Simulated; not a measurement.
# F12Sb2MnO, r2SCAN: a self-consistent calculation at fixed positions

Program: an electronic-structure code (development build), plane waves with its own PAW datasets. The cell is a crystal's, with a point defect. It was generated, and needn't be a real material.

## Input

Lengths are in Å, energies in eV and positions fractional. Keys for the starting density, mixing and convergence are left out.

```yaml
crystal:
  lattice:
    - [5.148517, 0.086434, 0.005698]
    - [2.62897, 4.881993, -0.119164]
    - [0.182411, 2.44177, 8.507062]
  atoms:
    - { symbol: F, position: [0.998653, 0.208393, 0.581091] }
    - { symbol: F, position: [0.038926, 0.771479, 0.426888] }
    - { symbol: F, position: [0.982081, 0.238401, 0.857831] }
    - { symbol: F, position: [0.024238, 0.765709, 0.133713] }
    - { symbol: Sb, position: [0.236131, 0.98998, 0.7555] }
    - { symbol: Sb, position: [0.776901, 0.991447, 0.242161] }
    - { symbol: F, position: [0.492677, 0.788335, 0.933746] }
    - { symbol: F, position: [0.494031, 0.230835, 0.054557] }
    - { symbol: Mn, position: [0.498286, 0.514625, 0.511094] }
    - { symbol: F, position: [0.462016, 0.777416, 0.6356] }
    - { symbol: F, position: [0.535734, 0.220686, 0.360749] }
    - { symbol: F, position: [0.0266, 0.771328, 0.795683] }
    - { symbol: F, position: [0.951474, 0.240765, 0.213398] }
    - { symbol: F, position: [0.421048, 0.210052, 0.685714] }
    - { symbol: F, position: [0.593041, 0.765734, 0.305176] }
    - { symbol: O, position: [0.705655, 0.087408, 0.877473] }
kpoints:
  mp_grid: { grid: [4, 4, 2], shift: [0.5, 0.0, 0.5] }
magnetization:
  spin_polarized: false
scf:
  occupations: { method: fermi_dirac }
  lower_state_search: "off"
hamiltonian:
  pseudopotentials: { kind: paw }
  xc: r2scan
basis:
  ecutwfc: 500
```

## Result

- Free energy: -27175.5397 eV per cell, -1698.4712 eV per atom (its zero depends on the PAW datasets)
- Energy extrapolated to zero smearing: -27175.3216 eV per cell
- Valence electrons: 135
- k-points at the start of the run: 16
- Spin: not polarised

Electrons near each atom are the smooth valence density's integral over a sphere (radii in Å: F 0.96, Sb 1.40, Mn 1.40, O 0.95). The spheres may overlap, only waves up to 11 Å⁻¹ are summed, and the values aren't ionic charges.

| Atom | Electrons |
|---|---|
| F 1 | 6.88 |
| F 2 | 6.81 |
| F 3 | 6.83 |
| F 4 | 6.84 |
| Sb 5 | 15.32 |
| Sb 6 | 14.66 |
| F 7 | 6.78 |
| F 8 | 6.68 |
| Mn 9 | 14.04 |
| F 10 | 6.92 |
| F 11 | 6.83 |
| F 12 | 6.70 |
| F 13 | 6.72 |
| F 14 | 6.82 |
| F 15 | 6.78 |
| O 16 | 5.24 |

Long-wave Fourier components of the smooth valence density, as its integral over the cell times exp(-iG·r), in electrons:

| h k l | d, Å | Re | Im |
|---|---|---|---|
| 0 0 1 | 8.566 | -9.45 | 5.63 |
| 0 1 0 | 4.684 | 26.0 | -0.21 |
| 0 1 1 | 4.628 | 17.4 | 1.33 |
| 1 1 0 | 4.553 | 17.6 | 3.56 |
| 1 0 0 | 4.469 | -9.19 | 3.67 |
| 0 0 2 | 4.283 | -17.1 | 3.36 |
| 1 1 1 | 4.276 | 15.3 | 6.36 |
| 1 0 -1 | 4.140 | -15.0 | 7.09 |
| 1 1 -1 | 3.806 | -35.6 | 4.13 |
| 1 0 1 | 3.805 | 36.6 | 2.06 |
| 0 1 -1 | 3.734 | 11.6 | -6.44 |
| 0 1 2 | 3.650 | -36.2 | 5.32 |
| 1 1 2 | 3.363 | 6.77 | 1.06 |
| 1 0 -2 | 3.264 | -9.10 | -2.61 |

This state isn't known to be the ground state.
